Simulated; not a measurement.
# Ru2Si2Gd2, PBE: a self-consistent calculation at fixed positions

Program: an electronic-structure code (development build), plane waves with its own PAW datasets. The cell matches entry 1536480 of the Crystallography Open Database, at 1.008 times its volume per atom.

## Input

Lengths are in Å, energies in eV and positions fractional. Keys for the starting density, mixing and convergence are left out.

```yaml
crystal:
  lattice:
    - [4.184163, 0.0, 0.0]
    - [0.0, 4.184163, 0.0]
    - [0.0, 0.0, 6.603617]
  atoms:
    - { symbol: Ru, position: [0.75, 0.25, 0.0] }
    - { symbol: Ru, position: [0.25, 0.75, 0.0] }
    - { symbol: Si, position: [0.25, 0.25, 0.175] }
    - { symbol: Si, position: [0.75, 0.75, 0.825] }
    - { symbol: Gd, position: [0.25, 0.25, 0.679] }
    - { symbol: Gd, position: [0.75, 0.75, 0.321] }
kpoints:
  mp_grid: { grid: [4, 4, 3], shift: [0.5, 0.5, 0.5] }
magnetization:
  spin_polarized: false
scf:
  occupations: { method: fermi_dirac, width: 0.093 }
  lower_state_search: "off"
hamiltonian:
  pseudopotentials: { kind: paw }
  xc: pbe
basis:
  ecutwfc: 420
```

## Result

- Free energy: -31683.8799 eV per cell, -5280.6466 eV per atom (its zero depends on the PAW datasets)
- Energy extrapolated to zero smearing: -31683.1231 eV per cell
- Valence electrons: 76
- k-points at the start of the run: 6
- Spin: not polarised

Electrons near each atom are the smooth valence density's integral over a sphere (radii in Å: Ru 1.40, Si 1.40, Gd 1.40). The spheres may overlap, only waves up to 11 Å⁻¹ are summed, and the values aren't ionic charges.

| Atom | Electrons |
|---|---|
| Ru 1 | 15.55 |
| Ru 2 | 15.55 |
| Si 3 | 3.89 |
| Si 4 | 3.89 |
| Gd 5 | 15.92 |
| Gd 6 | 15.92 |

Long-wave Fourier components of the smooth valence density, as its integral over the cell times exp(-iG·r), in electrons:

| h k l | d, Å | Re | Im |
|---|---|---|---|
| 0 0 1 | 6.604 | 18.0 | 0.00 |
| 0 1 1 | 3.534 | 18.7 | 0.00 |
| 0 1 -1 | 3.534 | -18.7 | 0.00 |
| 1 0 1 | 3.534 | 18.7 | 0.00 |
| 1 0 -1 | 3.534 | -18.7 | 0.00 |
| 0 0 2 | 3.302 | 4.85 | 0.00 |
| 1 1 0 | 2.959 | -3.80 | 0.00 |
| 1 -1 0 | 2.959 | 3.80 | 0.00 |
| 1 1 1 | 2.700 | 25.0 | 0.00 |
| 1 1 -1 | 2.700 | 25.0 | 0.00 |
| 1 -1 1 | 2.700 | -25.0 | 0.00 |
| 1 -1 -1 | 2.700 | -25.0 | 0.00 |
| 0 1 2 | 2.592 | -15.3 | 0.00 |
| 0 1 -2 | 2.592 | 15.3 | 0.00 |

This state isn't known to be the ground state.
